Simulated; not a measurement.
# Ge2W, PBE: a self-consistent calculation at fixed positions

Program: an electronic-structure code (development build), plane waves with its own PAW datasets. The cell is a known structure type with other elements put in, at an estimated volume. It was generated, and needn't be a real material.

## Input

Lengths are in Å, energies in eV and positions fractional. Keys for the starting density, mixing and convergence are left out.

```yaml
crystal:
  lattice:
    - [0.0, 3.350327, 0.0]
    - [3.350327, 0.0, 0.0]
    - [1.675164, 1.675164, -4.081263]
  atoms:
    - { symbol: Ge, position: [0.3347, 0.3347, 0.3306] }
    - { symbol: Ge, position: [0.6653, 0.6653, 0.6694] }
    - { symbol: W, position: [0.0, 0.0, 0.0] }
kpoints:
  mp_grid: { grid: [6, 6, 5], shift: [0.5, 0.5, 0.5] }
magnetization:
  spin_polarized: false
scf:
  occupations: { method: methfessel_paxton, width: 0.0126 }
  lower_state_search: "off"
hamiltonian:
  pseudopotentials: { kind: paw }
  xc: pbe
basis:
  ecutwfc: 420
```

## Result

- Free energy: -18974.5467 eV per cell, -6324.8489 eV per atom (its zero depends on the PAW datasets)
- Energy extrapolated to zero smearing: -18974.5467 eV per cell
- Valence electrons: 42
- k-points at the start of the run: 54
- Spin: not polarised

Electrons near each atom are the smooth valence density's integral over a sphere (radii in Å: Ge 1.40, W 1.40). The spheres may overlap, only waves up to 11 Å⁻¹ are summed, and the values aren't ionic charges.

| Atom | Electrons |
|---|---|
| Ge 1 | 13.32 |
| Ge 2 | 13.32 |
| W 3 | 12.58 |

Long-wave Fourier components of the smooth valence density, as its integral over the cell times exp(-iG·r), in electrons:

| h k l | d, Å | Re | Im |
|---|---|---|---|
| 0 0 1 | 4.081 | -1.15 | 0.00 |
| 0 1 0 | 3.099 | -2.36 | 0.00 |
| 0 1 1 | 3.099 | -2.36 | 0.00 |
| 1 0 0 | 3.099 | -2.36 | 0.00 |
| 1 0 1 | 3.099 | -2.36 | 0.00 |
| 1 -1 0 | 2.369 | 21.9 | 0.00 |
| 1 1 1 | 2.369 | 21.9 | 0.00 |
| 0 1 2 | 2.112 | 19.5 | 0.00 |
| 0 1 -1 | 2.112 | 19.5 | 0.00 |
| 1 0 2 | 2.112 | 19.5 | 0.00 |
| 1 0 -1 | 2.112 | 19.5 | 0.00 |
| 1 1 0 | 2.049 | -3.15 | 0.00 |
| 1 1 2 | 2.049 | -3.15 | 0.00 |
| 1 -1 1 | 2.049 | -3.15 | 0.00 |

This state isn't known to be the ground state.
